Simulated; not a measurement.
# Pr3Mg3Pt3, r2SCAN: a self-consistent calculation at fixed positions

Program: an electronic-structure code (development build), plane waves with its own PAW datasets. The cell matches entry 7222778 of the Crystallography Open Database, at 1.016 times its volume per atom.

## Input

Lengths are in Å, energies in eV and positions fractional. Keys for the starting density, mixing and convergence are left out.

```yaml
crystal:
  lattice:
    - [7.562938, 0.0, 0.0]
    - [-3.781469, 6.549701, 0.0]
    - [0.0, 0.0, 4.148287]
  atoms:
    - { symbol: Pr, position: [0.5862, 0.0, 0.0] }
    - { symbol: Pr, position: [0.4138, 0.4138, 0.0] }
    - { symbol: Pr, position: [0.0, 0.5862, 0.0] }
    - { symbol: Mg, position: [0.2391, 0.0, 0.5] }
    - { symbol: Mg, position: [0.7609, 0.7609, 0.5] }
    - { symbol: Mg, position: [0.0, 0.2391, 0.5] }
    - { symbol: Pt, position: [0.0, 0.0, 0.0] }
    - { symbol: Pt, position: [0.6667, 0.3333, 0.5] }
    - { symbol: Pt, position: [0.3333, 0.6667, 0.5] }
kpoints:
  mp_grid: { grid: [3, 3, 4], shift: [0.0, 0.0, 0.5] }
magnetization:
  spin_polarized: false
scf:
  occupations: { method: methfessel_paxton, width: 0.2695 }
hamiltonian:
  pseudopotentials: { kind: paw }
  xc: r2scan
basis:
  ecutwfc: 500
```

## Result

- Free energy: -64239.5976 eV per cell, -7137.7331 eV per atom (its zero depends on the PAW datasets)
- Energy extrapolated to zero smearing: -64239.5432 eV per cell
- Valence electrons: 123
- k-points at the start of the run: 18 (the crystal's symmetry wasn't imposed)
- Spin: not polarised

Electrons near each atom are the smooth valence density's integral over a sphere (radii in Å: Pr 1.40, Mg 1.40, Pt 1.40). The spheres may overlap, only waves up to 11 Å⁻¹ are summed, and the values aren't ionic charges.

| Atom | Electrons |
|---|---|
| Pr 1 | 10.38 |
| Pr 2 | 10.38 |
| Pr 3 | 10.38 |
| Mg 4 | 9.05 |
| Mg 5 | 9.05 |
| Mg 6 | 9.05 |
| Pt 7 | 17.07 |
| Pt 8 | 17.02 |
| Pt 9 | 17.02 |

Long-wave Fourier components of the smooth valence density, as its integral over the cell times exp(-iG·r), in electrons:

| h k l | d, Å | Re | Im |
|---|---|---|---|
| 0 1 0 | 6.550 | 2.81 | 0.00 |
| 1 0 0 | 6.550 | 2.81 | 0.00 |
| 1 -1 0 | 6.550 | 2.79 | 0.00 |
| 0 0 1 | 4.148 | -14.0 | 0.00 |
| 1 1 0 | 3.781 | 23.3 | -0.49 |
| 1 -2 0 | 3.781 | 23.4 | -0.49 |
| 2 -1 0 | 3.781 | 23.4 | 0.49 |
| 0 1 1 | 3.505 | 11.4 | 0.00 |
| 0 1 -1 | 3.505 | 11.4 | -0.01 |
| 1 0 1 | 3.505 | 11.4 | 0.00 |
| 1 0 -1 | 3.505 | 11.4 | -0.01 |
| 1 -1 1 | 3.505 | 11.4 | -0.01 |
| 1 -1 -1 | 3.505 | 11.4 | 0.01 |
| 0 2 0 | 3.275 | 4.90 | 0.01 |

This state isn't known to be the ground state.
